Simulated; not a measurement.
# V2LaSi2, HSE06: a self-consistent calculation at fixed positions

Program: an electronic-structure code (development build), plane waves with its own PAW datasets. The cell is a known structure type with other elements put in, at an estimated volume. It was generated, and needn't be a real material.

## Input

Lengths are in Å, energies in eV and positions fractional. Keys for the starting density, mixing and convergence are left out.

```yaml
crystal:
  lattice:
    - [0.0, 4.177934, 0.0]
    - [4.177934, 0.0, 0.0]
    - [2.088967, 2.088967, -4.937558]
  atoms:
    - { symbol: V, position: [0.75, 0.25, 0.5], spin: 2.0 }
    - { symbol: V, position: [0.25, 0.75, 0.5], spin: -2.0 }
    - { symbol: La, position: [0.0, 0.0, 0.0] }
    - { symbol: Si, position: [0.375, 0.375, 0.25] }
    - { symbol: Si, position: [0.625, 0.625, 0.75] }
kpoints:
  mp_grid: { grid: [5, 5, 4], shift: [0, 0, 0] }
magnetization:
  spin_polarized: true
scf:
  occupations: { method: fermi_dirac, width: 0.0438 }
hamiltonian:
  pseudopotentials: { kind: paw }
  xc: hse06
basis:
  ecutwfc: 420
```

## Result

- Free energy: -13351.4105 eV per cell, -2670.2821 eV per atom (its zero depends on the PAW datasets)
- Energy extrapolated to zero smearing: -13351.4008 eV per cell
- Valence electrons: 45
- k-points at the start of the run: 33
- Spin: collinear
- Total spin moment of the cell: about 0.0 μB

Electrons near each atom are the smooth valence density's integral over a sphere (radii in Å: V 1.40, La 1.40, Si 1.40). The spheres may overlap, only waves up to 11 Å⁻¹ are summed, and the values aren't ionic charges. The spin moments are the program's own, from other spheres that don't overlap.

| Atom | Electrons | Spin moment, μB |
|---|---|---|
| V 1 | 12.43 | 1.81 |
| V 2 | 12.43 | -1.81 |
| La 3 | 8.27 | 0.00 |
| Si 4 | 3.82 | 0.00 |
| Si 5 | 3.82 | 0.00 |

Long-wave Fourier components of the smooth valence density, as its integral over the cell times exp(-iG·r), in electrons:

| h k l | d, Å | Re | Im |
|---|---|---|---|
| 0 0 1 | 4.938 | -14.5 | 0.00 |
| 0 1 0 | 3.848 | 3.03 | 0.00 |
| 0 1 1 | 3.848 | 3.03 | 0.00 |
| 1 0 0 | 3.848 | 3.03 | 0.00 |
| 1 0 1 | 3.848 | 3.03 | 0.00 |
| 1 1 1 | 2.954 | -10.4 | 0.00 |
| 1 -1 0 | 2.954 | -10.4 | 0.00 |
| 0 1 2 | 2.586 | 3.93 | 0.00 |
| 0 1 -1 | 2.586 | 3.93 | 0.00 |
| 1 0 2 | 2.586 | 3.93 | 0.00 |
| 1 0 -1 | 2.586 | 3.93 | 0.00 |
| 1 1 0 | 2.535 | 17.3 | 0.00 |
| 1 1 2 | 2.535 | 17.3 | 0.00 |
| 1 -1 1 | 2.535 | 17.3 | 0.00 |

This state isn't known to be the ground state.
